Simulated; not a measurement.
# Pb2F2Cl2, a composed functional: a self-consistent calculation at fixed positions

Program: an electronic-structure code (development build), plane waves with its own PAW datasets. The cell is strained, with displaced atoms. It was generated, and needn't be a real material.

## Input

Lengths are in Å, energies in eV and positions fractional. Keys for the starting density, mixing and convergence are left out.

```yaml
crystal:
  lattice:
    - [4.11094, -0.002237, -0.046534]
    - [-0.002237, 4.145528, 0.017313]
    - [-0.08204, 0.030522, 7.221432]
  atoms:
    - { symbol: Pb, position: [0.253323, 0.248313, 0.194044] }
    - { symbol: Pb, position: [0.737189, 0.746779, 0.799063] }
    - { symbol: F, position: [0.254124, 0.743122, 0.000776] }
    - { symbol: F, position: [0.759895, 0.24655, 0.010878] }
    - { symbol: Cl, position: [0.232879, 0.243296, 0.644388] }
    - { symbol: Cl, position: [0.737108, 0.761441, 0.353346] }
kpoints:
  mp_grid: { grid: [5, 4, 3], shift: [0.5, 0.0, 0.0] }
magnetization:
  spin_polarized: false
scf:
  occupations: { method: fermi_dirac, width: 0.0618 }
  lower_state_search: "off"
hamiltonian:
  pseudopotentials: { kind: paw }
  xc: { exchange: r2scan, correlation: pbe }
basis:
  ecutwfc: 500
```

## Result

- Free energy: -27631.2537 eV per cell, -4605.2090 eV per atom (its zero depends on the PAW datasets)
- Energy extrapolated to zero smearing: -27631.2537 eV per cell
- Valence electrons: 56
- k-points at the start of the run: 31
- Spin: not polarised

Electrons near each atom are the smooth valence density's integral over a sphere (radii in Å: Pb 1.40, F 0.96, Cl 1.28). The spheres may overlap, only waves up to 11 Å⁻¹ are summed, and the values aren't ionic charges.

| Atom | Electrons |
|---|---|
| Pb 1 | 11.72 |
| Pb 2 | 11.69 |
| F 3 | 6.74 |
| F 4 | 6.74 |
| Cl 5 | 6.23 |
| Cl 6 | 6.23 |

Long-wave Fourier components of the smooth valence density, as its integral over the cell times exp(-iG·r), in electrons:

| h k l | d, Å | Re | Im |
|---|---|---|---|
| 0 0 1 | 7.220 | 13.6 | -0.41 |
| 0 1 0 | 4.145 | 0.34 | -0.01 |
| 1 0 0 | 4.110 | -0.61 | -0.03 |
| 0 0 2 | 3.610 | -4.18 | -1.48 |
| 0 1 1 | 3.608 | -10.3 | -0.67 |
| 1 0 -1 | 3.607 | 8.97 | -0.50 |
| 0 1 -1 | 3.582 | 9.37 | 0.07 |
| 1 0 1 | 3.538 | -9.12 | -0.20 |
| 1 -1 0 | 2.920 | 10.4 | 1.78 |
| 1 1 0 | 2.917 | -10.3 | -1.32 |
| 1 0 -2 | 2.743 | 14.2 | 0.36 |
| 0 1 2 | 2.734 | -14.9 | -0.42 |
| 1 -1 -1 | 2.728 | -9.41 | -0.01 |
| 1 1 -1 | 2.715 | 8.71 | 0.37 |

This state isn't known to be the ground state.
